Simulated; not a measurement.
# Al2Sr3Si2, PBE: a self-consistent calculation at fixed positions

Program: an electronic-structure code (development build), plane waves with its own PAW datasets. The cell is a known structure type with other elements put in, then strained and with its atoms displaced. It was generated, and needn't be a real material.

## Input

Lengths are in Å, energies in eV and positions fractional. Keys for the starting density, mixing and convergence are left out.

```yaml
crystal:
  lattice:
    - [-0.025614, 0.029871, 4.707548]
    - [4.065013, -0.013409, -0.02239]
    - [2.014742, 9.469673, -2.305436]
  atoms:
    - { symbol: Al, position: [0.440998, 0.049207, 0.877877] }
    - { symbol: Al, position: [0.576476, 0.915203, 0.148796] }
    - { symbol: Sr, position: [0.16017, 0.773224, 0.362912] }
    - { symbol: Sr, position: [0.83547, 0.199962, 0.63859] }
    - { symbol: Sr, position: [0.987794, 0.465045, 0.992849] }
    - { symbol: Si, position: [0.35431, 0.646916, 0.701708] }
    - { symbol: Si, position: [0.701876, 0.419745, 0.263117] }
kpoints:
  mp_grid: { grid: [4, 5, 2], shift: [0.5, 0.0, 0.5] }
magnetization:
  spin_polarized: false
scf:
  occupations: { method: fermi_dirac }
  lower_state_search: "off"
hamiltonian:
  pseudopotentials: { kind: paw }
  xc: pbe
basis:
  ecutwfc: 420
```

## Result

- Free energy: -12980.5757 eV per cell, -1854.3680 eV per atom (its zero depends on the PAW datasets)
- Energy extrapolated to zero smearing: -12980.5382 eV per cell
- Valence electrons: 44
- k-points at the start of the run: 20
- Spin: not polarised

Electrons near each atom are the smooth valence density's integral over a sphere (radii in Å: Al 1.40, Sr 1.40, Si 1.40). The spheres may overlap, only waves up to 11 Å⁻¹ are summed, and the values aren't ionic charges.

| Atom | Electrons |
|---|---|
| Al 1 | 2.11 |
| Al 2 | 2.43 |
| Sr 3 | 8.15 |
| Sr 4 | 8.09 |
| Sr 5 | 8.09 |
| Si 6 | 3.23 |
| Si 7 | 3.53 |

Long-wave Fourier components of the smooth valence density, as its integral over the cell times exp(-iG·r), in electrons:

| h k l | d, Å | Re | Im |
|---|---|---|---|
| 0 0 1 | 9.491 | -0.60 | 0.05 |
| 0 0 2 | 4.745 | -0.42 | -0.35 |
| 1 0 0 | 4.582 | 8.95 | 1.21 |
| 1 0 -1 | 4.555 | 4.54 | 1.31 |
| 0 1 0 | 3.980 | -4.02 | -0.15 |
| 0 1 1 | 3.969 | 1.59 | -0.72 |
| 1 0 1 | 3.800 | -2.71 | 0.46 |
| 1 0 -2 | 3.754 | -2.91 | -1.54 |
| 0 1 -1 | 3.430 | -11.8 | -2.53 |
| 0 1 2 | 3.410 | -12.1 | -2.40 |
| 0 0 3 | 3.163 | 13.8 | 1.30 |
| 1 -1 -1 | 3.093 | 6.14 | 0.17 |
| 1 1 0 | 3.060 | 5.30 | -1.45 |
| 1 0 2 | 2.973 | 12.1 | 0.67 |

This state isn't known to be the ground state.
